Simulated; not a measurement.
# Pb3O8V2, r2SCAN: a self-consistent calculation at fixed positions

Program: an electronic-structure code (development build), plane waves with its own PAW datasets. The cell is strained, with displaced atoms. It was generated, and needn't be a real material.

## Input

Lengths are in Å, energies in eV and positions fractional. Keys for the starting density, mixing and convergence are left out.

```yaml
crystal:
  lattice:
    - [7.51191112, 0.00202322, 0.09067936]
    - [5.21683362, 5.35188025, 0.03951358]
    - [5.27550536, 2.17253007, 5.02172681]
  atoms:
    - { symbol: Pb, position: [0.97032156, 0.00018241, 0.0221729] }
    - { symbol: O, position: [0.31626711, 0.34507605, 0.3378233] }
    - { symbol: O, position: [0.68417757, 0.63708869, 0.67595454] }
    - { symbol: O, position: [0.29504781, 0.29665962, 0.72953233] }
    - { symbol: O, position: [0.73461218, 0.28366329, 0.2761785] }
    - { symbol: O, position: [0.25492292, 0.75898809, 0.30315908] }
    - { symbol: O, position: [0.70950581, 0.73263869, 0.25472737] }
    - { symbol: O, position: [0.71077935, 0.26647845, 0.70896047] }
    - { symbol: O, position: [0.26498712, 0.70049208, 0.71966002] }
    - { symbol: Pb, position: [0.1978532, 0.21901763, 0.21065911] }
    - { symbol: Pb, position: [0.79453743, 0.78966612, 0.7960754] }
    - { symbol: V, position: [0.42698796, 0.41398649, 0.40195266] }
    - { symbol: V, position: [0.61814481, 0.58373906, 0.57335519] }
kpoints:
  mp_grid: { grid: [4, 4, 4], shift: [0.0, 0.5, 0.0] }
magnetization:
  spin_polarized: false
scf:
  occupations: { method: fermi_dirac }
  lower_state_search: "off"
hamiltonian:
  pseudopotentials: { kind: paw }
  xc: r2scan
basis:
  ecutwfc: 500
```

## Result

- Free energy: -46146.9108 eV per cell, -3549.7624 eV per atom (its zero depends on the PAW datasets)
- Energy extrapolated to zero smearing: -46146.9108 eV per cell
- Valence electrons: 116
- k-points at the start of the run: 32
- Spin: not polarised

Electrons near each atom are the smooth valence density's integral over a sphere (radii in Å: Pb 1.40, O 0.95, V 1.40). The spheres may overlap, only waves up to 11 Å⁻¹ are summed, and the values aren't ionic charges.

| Atom | Electrons |
|---|---|
| Pb 1 | 11.63 |
| O 2 | 5.77 |
| O 3 | 5.97 |
| O 4 | 5.77 |
| O 5 | 6.00 |
| O 6 | 5.72 |
| O 7 | 5.84 |
| O 8 | 5.86 |
| O 9 | 5.69 |
| Pb 10 | 11.67 |
| Pb 11 | 11.66 |
| V 12 | 16.41 |
| V 13 | 16.76 |

Long-wave Fourier components of the smooth valence density, as its integral over the cell times exp(-iG·r), in electrons:

| h k l | d, Å | Re | Im |
|---|---|---|---|
| 1 1 1 | 6.726 | -4.11 | 1.03 |
| 0 0 1 | 4.967 | -13.4 | -2.64 |
| 0 1 0 | 4.910 | -15.0 | -0.52 |
| 1 0 0 | 4.873 | -10.5 | 4.18 |
| 1 0 1 | 4.580 | 6.70 | 0.06 |
| 1 1 0 | 4.513 | 7.62 | 2.37 |
| 0 1 1 | 4.497 | 8.95 | -2.09 |
| 1 1 2 | 3.623 | -5.55 | -1.67 |
| 2 1 1 | 3.558 | -6.09 | 4.63 |
| 1 2 1 | 3.547 | -6.41 | -0.57 |
| 2 2 2 | 3.363 | -19.8 | 2.88 |
| 2 1 2 | 3.193 | 31.6 | -1.03 |
| 1 2 2 | 3.147 | 30.6 | 0.50 |
| 2 2 1 | 3.133 | 31.4 | -3.63 |

This state isn't known to be the ground state.
